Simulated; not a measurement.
# KAg2PS4, PBE: a self-consistent calculation at fixed positions

Program: an electronic-structure code (development build), plane waves with its own PAW datasets. The cell matches entry 1509658 of the Crystallography Open Database, at 1.046 times its volume per atom.

## Input

Lengths are in Å, energies in eV and positions fractional. Keys for the starting density, mixing and convergence are left out.

```yaml
crystal:
  lattice:
    - [-3.373401, 3.373401, 4.145916]
    - [3.373401, -3.373401, 4.145916]
    - [3.373401, 3.373401, -4.145916]
  atoms:
    - { symbol: K, position: [0.5, 0.5, 0.0] }
    - { symbol: Ag, position: [0.75, 0.25, 0.5] }
    - { symbol: Ag, position: [0.25, 0.75, 0.5] }
    - { symbol: P, position: [0.0, 0.0, 0.0] }
    - { symbol: S, position: [0.32111, 0.32111, 0.36262] }
    - { symbol: S, position: [0.67889, 0.04151, 0.0] }
    - { symbol: S, position: [0.95849, 0.95849, 0.63738] }
    - { symbol: S, position: [0.04151, 0.67889, 0.0] }
kpoints:
  mp_grid: { grid: [4, 4, 4], shift: [0.0, 0.0, 0.0] }
magnetization:
  spin_polarized: false
scf:
  occupations: { method: fermi_dirac, width: 0.0312 }
  lower_state_search: "off"
hamiltonian:
  pseudopotentials: { kind: paw }
  xc: pbe
basis:
  ecutwfc: 420
```

## Result

- Free energy: -21086.6794 eV per cell, -2635.8349 eV per atom (its zero depends on the PAW datasets)
- Energy extrapolated to zero smearing: -21086.6794 eV per cell
- Valence electrons: 76
- k-points at the start of the run: 13
- Spin: not polarised

Electrons near each atom are the smooth valence density's integral over a sphere (radii in Å: K 1.40, Ag 1.40, P 1.39, S 1.32). The spheres may overlap, only waves up to 11 Å⁻¹ are summed, and the values aren't ionic charges.

| Atom | Electrons |
|---|---|
| K 1 | 7.83 |
| Ag 2 | 17.95 |
| Ag 3 | 17.95 |
| P 4 | 5.37 |
| S 5 | 5.43 |
| S 6 | 5.43 |
| S 7 | 5.43 |
| S 8 | 5.43 |

Long-wave Fourier components of the smooth valence density, as its integral over the cell times exp(-iG·r), in electrons:

| h k l | d, Å | Re | Im |
|---|---|---|---|
| 0 1 0 | 5.233 | 1.22 | 0.00 |
| 0 1 -1 | 5.233 | 1.22 | 0.00 |
| 1 0 0 | 5.233 | 1.22 | 0.00 |
| 1 0 -1 | 5.233 | 1.22 | 0.00 |
| 0 0 1 | 4.771 | -18.8 | 0.00 |
| 1 -1 0 | 4.771 | -18.8 | 0.00 |
| 1 1 -1 | 4.146 | -24.0 | 0.00 |
| 1 -1 1 | 3.373 | 26.8 | 0.00 |
| 1 -1 -1 | 3.373 | 26.8 | 0.00 |
| 0 2 -1 | 3.129 | 32.6 | -9.10 |
| 1 1 0 | 3.129 | 32.6 | 9.10 |
| 1 1 -2 | 3.129 | 32.6 | 9.10 |
| 2 0 -1 | 3.129 | 32.6 | -9.10 |
| 0 1 1 | 2.835 | -5.02 | 5.15 |

This state isn't known to be the ground state.
